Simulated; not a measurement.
# HoS2Rb, PBE: a self-consistent calculation at fixed positions

Program: an electronic-structure code (development build), plane waves with its own PAW datasets. The cell is a known structure type with other elements put in, then strained and with its atoms displaced. It was generated, and needn't be a real material.

## Input

Lengths are in Å, energies in eV and positions fractional. Keys for the starting density, mixing and convergence are left out.

```yaml
crystal:
  lattice:
    - [2.013713, 3.566943, -0.033905]
    - [-2.086694, 3.609079, -0.06248]
    - [0.078544, -2.497592, 7.855812]
  atoms:
    - { symbol: Ho, position: [0.499468, 0.4984, 0.501182] }
    - { symbol: S, position: [0.239103, 0.223354, 0.689707] }
    - { symbol: S, position: [0.771942, 0.766401, 0.30312] }
    - { symbol: Rb, position: [0.997741, 0.009156, 0.004778] }
kpoints:
  mp_grid: { grid: [5, 5, 3], shift: [0.0, 0.5, 0.0] }
magnetization:
  spin_polarized: false
scf:
  occupations: { method: fermi_dirac }
  lower_state_search: "off"
hamiltonian:
  pseudopotentials: { kind: paw }
  xc: pbe
basis:
  ecutwfc: 420
```

## Result

- Free energy: -16395.1024 eV per cell, -4098.7756 eV per atom (its zero depends on the PAW datasets)
- Energy extrapolated to zero smearing: -16394.7518 eV per cell
- Valence electrons: 42
- k-points at the start of the run: 38
- Spin: not polarised

Electrons near each atom are the smooth valence density's integral over a sphere (radii in Å: Ho 1.40, S 1.32, Rb 1.40). The spheres may overlap, only waves up to 11 Å⁻¹ are summed, and the values aren't ionic charges.

| Atom | Electrons |
|---|---|
| Ho 1 | 18.82 |
| S 2 | 5.31 |
| S 3 | 5.30 |
| Rb 4 | 7.47 |

Long-wave Fourier components of the smooth valence density, as its integral over the cell times exp(-iG·r), in electrons:

| h k l | d, Å | Re | Im |
|---|---|---|---|
| 0 0 1 | 7.821 | -15.3 | -0.18 |
| 0 0 2 | 3.910 | 15.3 | -0.82 |
| 1 1 -1 | 3.559 | -9.07 | -0.40 |
| 0 1 0 | 3.536 | -8.94 | -0.41 |
| 1 0 0 | 3.489 | -9.12 | -0.01 |
| 0 1 -1 | 3.458 | 13.2 | 0.06 |
| 1 1 0 | 3.405 | 13.1 | 0.00 |
| 1 0 -1 | 3.381 | 13.1 | 0.73 |
| 1 1 -2 | 3.097 | 23.2 | 0.21 |
| 0 1 1 | 3.029 | 22.6 | -0.06 |
| 1 0 1 | 3.022 | 22.7 | -0.17 |
| 0 1 -2 | 2.887 | -6.50 | -0.36 |
| 1 0 -2 | 2.822 | -6.44 | -0.18 |
| 1 1 1 | 2.813 | -6.49 | -0.30 |

This state isn't known to be the ground state.
